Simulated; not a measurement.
# YRbBr2, a composed functional: a self-consistent calculation at fixed positions

Program: an electronic-structure code (development build), plane waves with its own PAW datasets. The cell is a known structure type with other elements put in, then strained and with its atoms displaced. It was generated, and needn't be a real material.

## Input

Lengths are in Å, energies in eV and positions fractional. Keys for the starting density, mixing and convergence are left out.

```yaml
crystal:
  lattice:
    - [2.071886, 3.533255, -0.031903]
    - [-2.082211, 3.539216, 0.014911]
    - [-0.080545, -2.37509, 7.444462]
  atoms:
    - { symbol: "Y", position: [0.467536, 0.513901, 0.503362] }
    - { symbol: Rb, position: [0.032406, 0.949852, 0.995169] }
    - { symbol: Br, position: [0.256823, 0.228832, 0.657384] }
    - { symbol: Br, position: [0.830851, 0.731674, 0.336207] }
kpoints:
  mp_grid: { grid: [5, 5, 3], shift: [0.0, 0.0, 0.0] }
magnetization:
  spin_polarized: false
scf:
  occupations: { method: tetrahedron }
  lower_state_search: "off"
hamiltonian:
  pseudopotentials: { kind: paw }
  xc: { exchange: { pbe: 0.47, b88: 0.53 }, correlation: pbesol }
basis:
  ecutwfc: 420
```

## Result

- Free energy: -12738.5835 eV per cell, -3184.6459 eV per atom (its zero depends on the PAW datasets)
- Valence electrons: 34
- k-points at the start of the run: 38
- Spin: not polarised

Electrons near each atom are the smooth valence density's integral over a sphere (radii in Å: Y 1.40, Rb 1.40, Br 1.40). The spheres may overlap, only waves up to 11 Å⁻¹ are summed, and the values aren't ionic charges.

| Atom | Electrons |
|---|---|
| Y 1 | 9.42 |
| Rb 2 | 7.49 |
| Br 3 | 6.40 |
| Br 4 | 6.38 |

Long-wave Fourier components of the smooth valence density, as its integral over the cell times exp(-iG·r), in electrons:

| h k l | d, Å | Re | Im |
|---|---|---|---|
| 0 0 1 | 7.437 | -8.29 | 0.31 |
| 0 0 2 | 3.719 | 8.33 | -0.08 |
| 0 1 0 | 3.550 | -1.59 | 2.14 |
| 1 0 0 | 3.520 | 0.26 | -2.78 |
| 1 1 -1 | 3.495 | 0.91 | -0.90 |
| 1 0 -1 | 3.428 | 4.27 | 2.30 |
| 0 1 -1 | 3.397 | 4.77 | 0.32 |
| 1 1 0 | 3.366 | 4.07 | 2.27 |
| 0 1 1 | 3.040 | 14.2 | 1.53 |
| 1 1 -2 | 2.993 | 12.9 | 0.40 |
| 1 0 1 | 2.981 | 13.1 | -0.71 |
| 1 0 -2 | 2.821 | 2.71 | -3.51 |
| 0 1 -2 | 2.772 | 3.21 | 1.56 |
| 1 1 1 | 2.765 | 2.40 | -0.44 |

This state isn't known to be the ground state.
